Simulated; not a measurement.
# Ba2Te2P2F2, a composed functional: a self-consistent calculation at fixed positions

Program: an electronic-structure code (development build), plane waves with its own PAW datasets. The cell is a known structure type with other elements put in, at an estimated volume. It was generated, and needn't be a real material.

## Input

Lengths are in Å, energies in eV and positions fractional. Keys for the starting density, mixing and convergence are left out.

```yaml
crystal:
  lattice:
    - [4.502044, 0.0, 0.0]
    - [0.0, 4.502044, 0.0]
    - [0.0, 0.0, 10.244053]
  atoms:
    - { symbol: Ba, position: [0.25, 0.25, 0.33177] }
    - { symbol: Ba, position: [0.75, 0.75, 0.66823] }
    - { symbol: Te, position: [0.25, 0.75, 0.0] }
    - { symbol: Te, position: [0.75, 0.25, 0.0] }
    - { symbol: P, position: [0.75, 0.75, 0.1491] }
    - { symbol: P, position: [0.25, 0.25, 0.8509] }
    - { symbol: F, position: [0.25, 0.75, 0.5] }
    - { symbol: F, position: [0.75, 0.25, 0.5] }
kpoints:
  mp_grid: { grid: [3, 3, 1], shift: [0, 0, 0] }
magnetization:
  spin_polarized: false
scf:
  occupations: { method: fermi_dirac }
hamiltonian:
  pseudopotentials: { kind: paw }
  xc:
    exchange: pbe
    correlation: pbe
    exx: [{ coeff: 0.207, omega: 0.717 }, { coeff: 0.133 }]
basis:
  ecutwfc: 420
```

## Result

The hybrid ran on the mesh above. Its free energy and density were then corrected to a 4×4×2 mesh, by adding the change that a PBE run showed between the two meshes.

- Free energy: -29004.0957 eV per cell, -3625.5120 eV per atom (its zero depends on the PAW datasets)
- Valence electrons: 76
- k-points at the start of the run: 3
- Spin: not polarised

Electrons near each atom are the smooth valence density's integral over a sphere (radii in Å: Ba 1.40, Te 1.40, P 1.39, F 0.96). The spheres may overlap, only waves up to 11 Å⁻¹ are summed, and the values aren't ionic charges.

| Atom | Electrons |
|---|---|
| Ba 1 | 7.28 |
| Ba 2 | 7.28 |
| Te 3 | 14.09 |
| Te 4 | 14.09 |
| P 5 | 4.39 |
| P 6 | 4.39 |
| F 7 | 6.70 |
| F 8 | 6.70 |

Long-wave Fourier components of the smooth valence density, as its integral over the cell times exp(-iG·r), in electrons:

| h k l | d, Å | Re | Im |
|---|---|---|---|
| 0 0 1 | 10.244 | 13.2 | 0.00 |
| 0 0 2 | 5.122 | 30.2 | 0.00 |
| 0 1 1 | 4.122 | -4.53 | 0.00 |
| 0 1 -1 | 4.122 | 4.53 | 0.00 |
| 1 0 1 | 4.122 | -4.53 | 0.00 |
| 1 0 -1 | 4.122 | 4.53 | 0.00 |
| 0 0 3 | 3.415 | 12.8 | 0.00 |
| 0 1 2 | 3.381 | 11.3 | 0.00 |
| 0 1 -2 | 3.381 | -11.3 | 0.00 |
| 1 0 2 | 3.381 | 11.3 | 0.00 |
| 1 0 -2 | 3.381 | -11.3 | 0.00 |
| 1 1 0 | 3.183 | 19.5 | 0.00 |
| 1 -1 0 | 3.183 | -19.5 | 0.00 |
| 1 1 1 | 3.040 | 8.95 | 0.00 |

This state isn't known to be the ground state.
